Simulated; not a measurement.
# TeGe, PBE: a self-consistent calculation at fixed positions

Program: an electronic-structure code (development build), plane waves with its own PAW datasets. The cell is a known structure type with other elements put in, then strained and with its atoms displaced. It was generated, and needn't be a real material.

## Input

Lengths are in Å, energies in eV and positions fractional. Keys for the starting density, mixing and convergence are left out.

```yaml
crystal:
  lattice:
    - [0.004972, 3.020636, 3.019663]
    - [2.991262, 0.009398, 3.015237]
    - [3.003244, 3.028192, -0.002585]
  atoms:
    - { symbol: Te, position: [0.493395, 0.436796, 0.550511] }
    - { symbol: Ge, position: [0.969824, 0.019252, 0.006047] }
kpoints:
  mp_grid: { grid: [5, 5, 5], shift: [0.0, 0.5, 0.5] }
magnetization:
  spin_polarized: false
scf:
  occupations: { method: fermi_dirac }
  lower_state_search: "off"
hamiltonian:
  pseudopotentials: { kind: paw }
  xc: pbe
basis:
  ecutwfc: 420
```

## Result

- Free energy: -11275.1080 eV per cell, -5637.5540 eV per atom (its zero depends on the PAW datasets)
- Energy extrapolated to zero smearing: -11275.1075 eV per cell
- Valence electrons: 30
- k-points at the start of the run: 63
- Spin: not polarised

Electrons near each atom are the smooth valence density's integral over a sphere (radii in Å: Te 1.40, Ge 1.40). The spheres may overlap, only waves up to 11 Å⁻¹ are summed, and the values aren't ionic charges.

| Atom | Electrons |
|---|---|
| Te 1 | 14.07 |
| Ge 2 | 12.62 |

Long-wave Fourier components of the smooth valence density, as the integral over the cell of the density times exp(-iG·r), in electrons:

| h k l | d, Å | Re | Im |
|---|---|---|---|
| 0 0 1 | 3.485 | 0.33 | 2.90 |
| 1 1 1 | 3.481 | -0.12 | -0.95 |
| 1 0 0 | 3.474 | -0.36 | 1.51 |
| 0 1 0 | 3.467 | 0.58 | -5.29 |
| 1 0 1 | 3.020 | 18.6 | -1.14 |
| 1 1 0 | 3.019 | 18.1 | 4.68 |
| 0 1 1 | 2.995 | 18.8 | -0.76 |
| 2 1 1 | 2.136 | 13.9 | 2.73 |
| 0 1 -1 | 2.134 | 12.5 | 3.64 |
| 1 1 2 | 2.132 | 14.0 | -1.33 |
| 1 0 -1 | 2.128 | 13.5 | 4.00 |
| 1 2 1 | 2.124 | 13.2 | 2.52 |
| 1 -1 0 | 2.120 | 13.3 | 0.07 |
| 1 0 2 | 1.822 | 2.37 | 3.64 |

This state isn't known to be the ground state.
